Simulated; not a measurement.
# ReSi2, PBEsol: a self-consistent calculation at fixed positions

Program: an electronic-structure code (development build), plane waves with its own PAW datasets. The cell is a known structure type with other elements put in, at an estimated volume. It was generated, and needn't be a real material.

## Input

Lengths are in Å, energies in eV and positions fractional. Keys for the starting density, mixing and convergence are left out.

```yaml
crystal:
  lattice:
    - [0.0, 3.20467907, 0.0]
    - [3.20467907, 0.0, 0.0]
    - [1.60233953, 1.60233953, -3.93624732]
  atoms:
    - { symbol: Re, position: [0.0, 0.0, 0.0], spin: 2, spin_axis: [1.0, 0.0, 0.0] }
    - { symbol: Si, position: [0.333, 0.333, 0.334] }
    - { symbol: Si, position: [0.667, 0.667, 0.666] }
kpoints:
  mp_grid: { grid: [6, 6, 5], shift: [0.5, 0.5, 0.5] }
magnetization:
  noncollinear: true
  spin_orbit: false
  spin_spiral: { q: [-0.49, 0.028, -0.216] }
scf:
  occupations: { method: fermi_dirac }
hamiltonian:
  pseudopotentials: { kind: paw }
  xc: pbesol
basis:
  ecutwfc: 420
```

## Result

- Free energy: -11981.0665 eV per cell, -3993.6888 eV per atom (its zero depends on the PAW datasets)
- Energy extrapolated to zero smearing: -11981.0426 eV per cell
- Valence electrons: 23
- k-points at the start of the run: 90
- Spin: spinor wavefunctions, with every site's spin moment under 0.01 μB

Electrons near each atom are the smooth valence density's integral over a sphere (radii in Å: Re 1.40, Si 1.40). The spheres may overlap, only waves up to 11 Å⁻¹ are summed, and the values aren't ionic charges.

| Atom | Electrons |
|---|---|
| Re 1 | 13.92 |
| Si 2 | 3.82 |
| Si 3 | 3.82 |

Long-wave Fourier components of the smooth valence density, as its integral over the cell times exp(-iG·r), in electrons:

| h k l | d, Å | Re | Im |
|---|---|---|---|
| 0 0 1 | 3.936 | 8.51 | 0.00 |
| 0 1 0 | 2.968 | 7.14 | 0.00 |
| 0 1 1 | 2.968 | 7.14 | 0.00 |
| 1 0 0 | 2.968 | 7.14 | 0.00 |
| 1 0 1 | 2.968 | 7.14 | 0.00 |
| 1 -1 0 | 2.266 | 6.19 | 0.00 |
| 1 1 1 | 2.266 | 6.19 | 0.00 |
| 0 1 2 | 2.030 | 4.68 | 0.00 |
| 0 1 -1 | 2.030 | 4.68 | 0.00 |
| 1 0 2 | 2.030 | 4.68 | 0.00 |
| 1 0 -1 | 2.030 | 4.68 | 0.00 |
| 0 0 2 | 1.968 | 4.24 | 0.00 |
| 1 1 0 | 1.964 | 4.32 | 0.00 |
| 1 1 2 | 1.964 | 4.33 | 0.00 |

This state isn't known to be the ground state.
